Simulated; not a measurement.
# W2Tl2, PBE with spin-orbit coupling: a self-consistent calculation at fixed positions

Program: an electronic-structure code (development build), plane waves with its own PAW datasets. The cell is a known structure type with other elements put in, at an estimated volume. It was generated, and needn't be a real material.

## Input

Lengths are in Å, energies in eV and positions fractional. Keys for the starting density, mixing and convergence are left out.

```yaml
crystal:
  lattice:
    - [1.84437399, 3.19455494, 0.0]
    - [5.53312198, -3.19455494, 0.0]
    - [0.0, 0.0, 3.59849957]
  atoms:
    - { symbol: W, position: [0.0, 0.0, 0.0], spin: 1, spin_axis: [0.0, 0.0, 1.0] }
    - { symbol: W, position: [0.5, 0.5, 0.0], spin: 1, spin_axis: [0.0, 0.0, 1.0] }
    - { symbol: Tl, position: [0.0, 0.66667, 0.5] }
    - { symbol: Tl, position: [0.5, 0.16667, 0.5] }
kpoints:
  mp_grid: { grid: [5, 3, 5], shift: [0.5, 0.0, 0.5] }
magnetization:
  noncollinear: true
  spin_orbit: true
scf:
  occupations: { method: fermi_dirac }
hamiltonian:
  pseudopotentials: { kind: paw_fr }
  xc: pbe
basis:
  ecutwfc: 420
```

## Result

- Free energy: -43772.1519 eV per cell, -10943.0380 eV per atom (its zero depends on the PAW datasets)
- Energy extrapolated to zero smearing: -43772.0859 eV per cell
- Valence electrons: 54
- k-points at the start of the run: 30
- Spin: spinor wavefunctions, with every site's spin moment under 0.01 μB

Electrons near each atom are the smooth valence density's integral over a sphere (radii in Å: W 1.40, Tl 1.40). The spheres may overlap, only waves up to 11 Å⁻¹ are summed, and the values aren't ionic charges.

| Atom | Electrons |
|---|---|
| W 1 | 12.18 |
| W 2 | 12.18 |
| Tl 3 | 11.70 |
| Tl 4 | 11.70 |

Long-wave Fourier components of the smooth valence density, as its integral over the cell times exp(-iG·r), in electrons:

| h k l | d, Å | Re | Im |
|---|---|---|---|
| 0 0 1 | 3.599 | 0.95 | 0.00 |
| 1 1 0 | 3.195 | 8.20 | 12.7 |
| 1 -1 0 | 3.195 | 8.20 | -12.7 |
| 0 2 0 | 3.195 | 8.21 | -12.7 |
| 1 1 1 | 2.389 | 15.7 | -8.84 |
| 1 1 -1 | 2.389 | 15.7 | -8.84 |
| 1 -1 1 | 2.389 | 15.7 | 8.84 |
| 1 -1 -1 | 2.389 | 15.7 | 8.84 |
| 0 2 1 | 2.389 | 15.7 | 8.84 |
| 0 2 -1 | 2.389 | 15.7 | 8.84 |
| 2 0 0 | 1.844 | 13.1 | 0.00 |
| 1 -3 0 | 1.844 | 13.1 | 0.00 |
| 1 3 0 | 1.844 | 13.1 | 0.00 |
| 0 0 2 | 1.799 | 12.2 | 0.00 |

This state isn't known to be the ground state.
